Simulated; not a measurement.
# K2GaF6, PBE: a self-consistent calculation at fixed positions

Program: an electronic-structure code (development build), plane waves with its own PAW datasets. The cell is a crystal's, with a point defect. It was generated, and needn't be a real material.

## Input

Lengths are in Å, energies in eV and positions fractional. Keys for the starting density, mixing and convergence are left out.

```yaml
crystal:
  lattice:
    - [-0.003792, 4.389518, 4.286731]
    - [4.286252, 0.050982, 4.231958]
    - [4.30393, 4.352422, 0.033304]
  atoms:
    - { symbol: K, position: [0.258407, 0.247261, 0.247204] }
    - { symbol: K, position: [0.052989, 0.982093, 0.984623] }
    - { symbol: Ga, position: [0.515982, 0.459608, 0.522521] }
    - { symbol: F, position: [0.705196, 0.310378, 0.290508] }
    - { symbol: F, position: [0.282503, 0.700881, 0.317262] }
    - { symbol: F, position: [0.330801, 0.710468, 0.698823] }
    - { symbol: F, position: [0.687458, 0.293046, 0.703613] }
    - { symbol: F, position: [0.282359, 0.288595, 0.713556] }
    - { symbol: F, position: [0.715319, 0.708259, 0.289952] }
kpoints:
  mp_grid: { grid: [4, 4, 4], shift: [0.5, 0.5, 0.5] }
magnetization:
  spin_polarized: false
scf:
  occupations: { method: fermi_dirac }
  lower_state_search: "off"
hamiltonian:
  pseudopotentials: { kind: paw }
  xc: pbe
basis:
  ecutwfc: 420
```

## Result

- Free energy: -11710.7474 eV per cell, -1301.1942 eV per atom (its zero depends on the PAW datasets)
- Energy extrapolated to zero smearing: -11710.5978 eV per cell
- Valence electrons: 73
- k-points at the start of the run: 32
- Spin: not polarised

Electrons near each atom are the smooth valence density's integral over a sphere (radii in Å: K 1.40, Ga 1.40, F 0.96). The spheres may overlap, only waves up to 11 Å⁻¹ are summed, and the values aren't ionic charges.

| Atom | Electrons |
|---|---|
| K 1 | 7.80 |
| K 2 | 7.94 |
| Ga 3 | 16.05 |
| F 4 | 6.80 |
| F 5 | 6.65 |
| F 6 | 6.68 |
| F 7 | 6.93 |
| F 8 | 6.78 |
| F 9 | 6.64 |

Long-wave Fourier components of the smooth valence density, as its integral over the cell times exp(-iG·r), in electrons:

| h k l | d, Å | Re | Im |
|---|---|---|---|
| 1 0 0 | 4.996 | -16.0 | -7.86 |
| 1 1 1 | 4.989 | -14.0 | 5.99 |
| 0 0 1 | 4.938 | -15.0 | -4.40 |
| 0 1 0 | 4.911 | -14.4 | -8.61 |
| 1 0 1 | 4.345 | 25.1 | -5.12 |
| 0 1 1 | 4.297 | 25.0 | 2.01 |
| 1 1 0 | 4.242 | 23.6 | -0.58 |
| 2 1 1 | 3.067 | 10.6 | -7.63 |
| 1 1 2 | 3.060 | 12.3 | -0.14 |
| 1 -1 0 | 3.050 | 11.7 | -6.09 |
| 1 0 -1 | 3.026 | 11.2 | 0.72 |
| 1 2 1 | 3.011 | 10.6 | 4.93 |
| 0 1 -1 | 3.005 | 10.9 | 1.56 |
| 2 1 2 | 2.628 | 1.50 | -3.28 |

This state isn't known to be the ground state.
